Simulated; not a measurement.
# Ru2LuB2, r2SCAN: a self-consistent calculation at fixed positions

Program: an electronic-structure code (development build), plane waves with its own PAW datasets. The cell is a known structure type with other elements put in, at an estimated volume. It was generated, and needn't be a real material.

## Input

Lengths are in Å, energies in eV and positions fractional. Keys for the starting density, mixing and convergence are left out.

```yaml
crystal:
  lattice:
    - [0.0, 3.8211454, 0.0]
    - [3.8211454, 0.0, 0.0]
    - [1.9105727, 1.9105727, -4.43054823]
  atoms:
    - { symbol: Ru, position: [0.75, 0.25, 0.5] }
    - { symbol: Ru, position: [0.25, 0.75, 0.5] }
    - { symbol: Lu, position: [0.0, 0.0, 0.0] }
    - { symbol: B, position: [0.371, 0.371, 0.258] }
    - { symbol: B, position: [0.629, 0.629, 0.742] }
kpoints:
  mp_grid: { grid: [5, 5, 4], shift: [0.5, 0.5, 0.0] }
magnetization:
  spin_polarized: false
scf:
  occupations: { method: fermi_dirac }
  lower_state_search: "off"
hamiltonian:
  pseudopotentials: { kind: paw }
  xc: r2scan
basis:
  ecutwfc: 500
```

## Result

- Free energy: -26840.6551 eV per cell, -5368.1310 eV per atom (its zero depends on the PAW datasets)
- Energy extrapolated to zero smearing: -26840.6047 eV per cell
- Valence electrons: 63
- k-points at the start of the run: 33
- Spin: not polarised

Electrons near each atom are the smooth valence density's integral over a sphere (radii in Å: Ru 1.40, Lu 1.40, B 1.15). The spheres may overlap, only waves up to 11 Å⁻¹ are summed, and the values aren't ionic charges.

| Atom | Electrons |
|---|---|
| Ru 1 | 15.68 |
| Ru 2 | 15.68 |
| Lu 3 | 22.96 |
| B 4 | 2.95 |
| B 5 | 2.95 |

Long-wave Fourier components of the smooth valence density, as the integral over the cell of the density times exp(-iG·r), in electrons:

| h k l | d, Å | Re | Im |
|---|---|---|---|
| 0 0 1 | 4.431 | -4.86 | 0.00 |
| 0 1 0 | 3.509 | 16.3 | 0.00 |
| 0 1 1 | 3.509 | 16.3 | 0.00 |
| 1 0 0 | 3.509 | 16.3 | 0.00 |
| 1 0 1 | 3.509 | 16.3 | 0.00 |
| 1 1 1 | 2.702 | 0.94 | 0.00 |
| 1 -1 0 | 2.702 | 0.94 | 0.00 |
| 0 1 2 | 2.337 | 15.7 | 0.00 |
| 0 1 -1 | 2.337 | 15.7 | 0.00 |
| 1 0 2 | 2.337 | 15.7 | 0.00 |
| 1 0 -1 | 2.337 | 15.7 | 0.00 |
| 1 1 0 | 2.307 | 28.5 | 0.00 |
| 1 1 2 | 2.307 | 28.5 | 0.00 |
| 1 -1 1 | 2.307 | 28.5 | 0.00 |

This state isn't known to be the ground state.
